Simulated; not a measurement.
# Sb8As4S8, PBE: a self-consistent calculation at fixed positions

Program: an electronic-structure code (development build), plane waves with its own PAW datasets. The cell is a slab in vacuum. It was generated, and needn't be a real material.

## Input

Lengths are in Å, energies in eV and positions fractional. Keys for the starting density, mixing and convergence are left out.

```yaml
crystal:
  lattice:
    - [5.741067, 0.0, 0.0]
    - [-0.7264, 11.423532, 0.0]
    - [0.0, 0.0, 19.44425]
  atoms:
    - { symbol: Sb, position: [0.501781, 0.873215, 0.158531] }
    - { symbol: Sb, position: [0.284662, 0.917122, 0.339163] }
    - { symbol: Sb, position: [0.039894, 0.249702, 0.166262] }
    - { symbol: Sb, position: [0.839736, 0.28202, 0.369774] }
    - { symbol: Sb, position: [0.032011, 0.64848, 0.131275] }
    - { symbol: Sb, position: [0.877316, 0.688469, 0.317253] }
    - { symbol: Sb, position: [0.741742, 0.401462, 0.015115] }
    - { symbol: Sb, position: [0.519113, 0.44212, 0.197687] }
    - { symbol: As, position: [0.710764, 0.979258, 0.04421] }
    - { symbol: As, position: [0.467626, 0.075778, 0.240367] }
    - { symbol: As, position: [0.102059, 0.041883, 0.095057] }
    - { symbol: As, position: [0.883328, 0.114537, 0.279344] }
    - { symbol: S, position: [0.177344, 0.764976, 0.015837] }
    - { symbol: S, position: [0.911642, 0.836623, 0.208067] }
    - { symbol: S, position: [0.705513, 0.262844, 0.138066] }
    - { symbol: S, position: [0.431027, 0.343005, 0.308066] }
    - { symbol: S, position: [0.662596, 0.623125, 0.07824] }
    - { symbol: S, position: [0.488537, 0.683235, 0.285969] }
    - { symbol: S, position: [0.114887, 0.406984, 0.060873] }
    - { symbol: S, position: [0.942008, 0.466601, 0.236714] }
kpoints:
  mp_grid: { grid: [3, 2, 1], shift: [0.0, 0.5, 0.0] }
magnetization:
  spin_polarized: false
scf:
  occupations: { method: gaussian, width: 0.0106 }
  lower_state_search: "off"
hamiltonian:
  pseudopotentials: { kind: paw }
  xc: pbe
basis:
  ecutwfc: 420
```

## Result

- Free energy: -78509.4994 eV per cell, -3925.4750 eV per atom (its zero depends on the PAW datasets)
- Energy extrapolated to zero smearing: -78509.4994 eV per cell
- Valence electrons: 228
- k-points at the start of the run: 3
- Spin: not polarised

Electrons near each atom are the smooth valence density's integral over a sphere (radii in Å: Sb 1.40, As 1.40, S 1.32). The spheres may overlap, only waves up to 11 Å⁻¹ are summed, and the values aren't ionic charges.

| Atom | Electrons |
|---|---|
| Sb 1 | 12.90 |
| Sb 2 | 12.83 |
| Sb 3 | 13.48 |
| Sb 4 | 12.87 |
| Sb 5 | 12.96 |
| Sb 6 | 12.96 |
| Sb 7 | 12.93 |
| Sb 8 | 12.95 |
| As 9 | 13.69 |
| As 10 | 13.82 |
| As 11 | 13.75 |
| As 12 | 13.92 |
| S 13 | 4.98 |
| S 14 | 5.19 |
| S 15 | 5.72 |
| S 16 | 5.19 |
| S 17 | 5.21 |
| S 18 | 5.26 |
| S 19 | 5.33 |
| S 20 | 5.20 |

Long-wave Fourier components of the smooth valence density, as its integral over the cell times exp(-iG·r), in electrons:

| h k l | d, Å | Re | Im |
|---|---|---|---|
| 0 0 1 | 19.444 | 64.6 | -163 |
| 0 1 0 | 11.424 | 16.1 | -12.6 |
| 0 1 1 | 9.850 | -9.74 | -14.3 |
| 0 1 -1 | 9.850 | 9.58 | 16.5 |
| 0 0 2 | 9.722 | -45.4 | -43.1 |
| 0 1 2 | 7.404 | -7.62 | 3.84 |
| 0 1 -2 | 7.404 | -9.95 | 6.25 |
| 0 0 3 | 6.481 | 17.9 | -9.74 |
| 1 0 0 | 5.729 | 17.3 | 29.3 |
| 0 2 0 | 5.712 | 5.88 | 8.95 |
| 0 1 3 | 5.637 | 10.0 | 1.40 |
| 0 1 -3 | 5.637 | 0.21 | 5.01 |
| 1 0 1 | 5.496 | 19.7 | 1.44 |
| 1 0 -1 | 5.496 | -8.27 | 18.6 |

This state isn't known to be the ground state.
